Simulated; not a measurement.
# Co2Ge2Ce2, PBE +U with spin-orbit coupling: a self-consistent calculation at fixed positions

Program: an electronic-structure code (development build), plane waves with its own PAW datasets. The cell matches entry 1528193 of the Crystallography Open Database, at 1.017 times its volume per atom.

## Input

Lengths are in Å, energies in eV and positions fractional. Keys for the starting density, mixing and convergence are left out.

```yaml
crystal:
  lattice:
    - [4.19386608, 0.0, 0.0]
    - [0.0, 4.19386608, 0.0]
    - [0.0, 0.0, 6.90429033]
  atoms:
    - { symbol: Co, position: [0.0, 0.0, 0.0], spin: 3, spin_axis: [0.73164, 0.4271, 0.5313] }
    - { symbol: Co, position: [0.5, 0.5, 0.0], spin: 3, spin_axis: [-0.13022, 0.54419, 0.8288] }
    - { symbol: Ge, position: [0.0, 0.5, 0.83] }
    - { symbol: Ge, position: [0.5, 0.0, 0.17] }
    - { symbol: Ce, position: [0.0, 0.5, 0.33], spin: 1, spin_axis: [-0.43571, 0.73996, -0.51245] }
    - { symbol: Ce, position: [0.5, 0.0, 0.67], spin: 1, spin_axis: [0.0496, -0.3319, 0.94201] }
kpoints:
  mp_grid: { grid: [4, 4, 3], shift: [0.0, 0.0, 0.5] }
magnetization:
  noncollinear: true
  spin_orbit: true
scf:
  occupations: { method: fermi_dirac }
hamiltonian:
  pseudopotentials: { kind: paw_fr }
  xc: pbe
  hubbard:
    projectors: all-electron-ortho-atomic
    sites: [{ species: Co, l: d, u_eff: 2.64 }]
basis:
  ecutwfc: 420
```

## Result

- Free energy: -32005.6185 eV per cell, -5334.2698 eV per atom (its zero depends on the PAW datasets)
- Energy extrapolated to zero smearing: -32005.4348 eV per cell
- Valence electrons: 86
- k-points at the start of the run: 48
- Spin: spinor wavefunctions
- Total spin moment of the cell: about (-0.2, -0.1, -1.9) μB

Electrons near each atom are the smooth valence density's integral over a sphere (radii in Å: Co 1.39, Ge 1.40, Ce 1.40). The spheres may overlap, only waves up to 11 Å⁻¹ are summed, and the values aren't ionic charges. The spin moments are the program's own, under a smooth weight round each atom that overlaps its neighbours', so an atom can show some of a neighbour's spin and they needn't add up to the total.

| Atom | Electrons | Spin moment (x, y, z), μB |
|---|---|---|
| Co 1 | 16.84 | 1.28, -0.68, 0.11 |
| Co 2 | 16.84 | -1.25, 0.71, 0.21 |
| Ge 3 | 13.31 | 0.00, 0.00, 0.01 |
| Ge 4 | 13.31 | 0.00, 0.00, 0.01 |
| Ce 5 | 9.37 | -0.09, -0.06, -0.73 |
| Ce 6 | 9.37 | -0.08, -0.06, -0.73 |

Eigenvalues of the Hubbard occupation matrices (spin and orbital together):

- Co 1 3d: 0.19 0.31 0.87 0.87 0.88 0.92 0.92 0.92 0.95 0.96
- Co 2 3d: 0.19 0.31 0.87 0.87 0.88 0.92 0.92 0.93 0.95 0.96

Long-wave Fourier components of the smooth valence density, as its integral over the cell times exp(-iG·r), in electrons:

| h k l | d, Å | Re | Im |
|---|---|---|---|
| 0 0 1 | 6.904 | 34.9 | 0.00 |
| 0 1 1 | 3.584 | 0.00 | -8.25 |
| 0 1 -1 | 3.584 | 0.00 | 8.25 |
| 1 0 1 | 3.584 | 0.00 | 8.25 |
| 1 0 -1 | 3.584 | 0.00 | -8.25 |
| 0 0 2 | 3.452 | 9.29 | 0.00 |
| 1 1 0 | 2.966 | -3.05 | 0.00 |
| 1 -1 0 | 2.966 | -3.05 | 0.00 |
| 1 1 1 | 2.725 | 18.8 | 0.00 |
| 1 1 -1 | 2.725 | 18.8 | 0.00 |
| 1 -1 1 | 2.725 | 18.8 | 0.00 |
| 1 -1 -1 | 2.725 | 18.8 | 0.00 |
| 0 1 2 | 2.665 | 0.00 | -21.3 |
| 0 1 -2 | 2.665 | 0.00 | 21.3 |

This state isn't known to be the ground state. An open f shell has many self-consistent states, and a run often ends in a higher one.
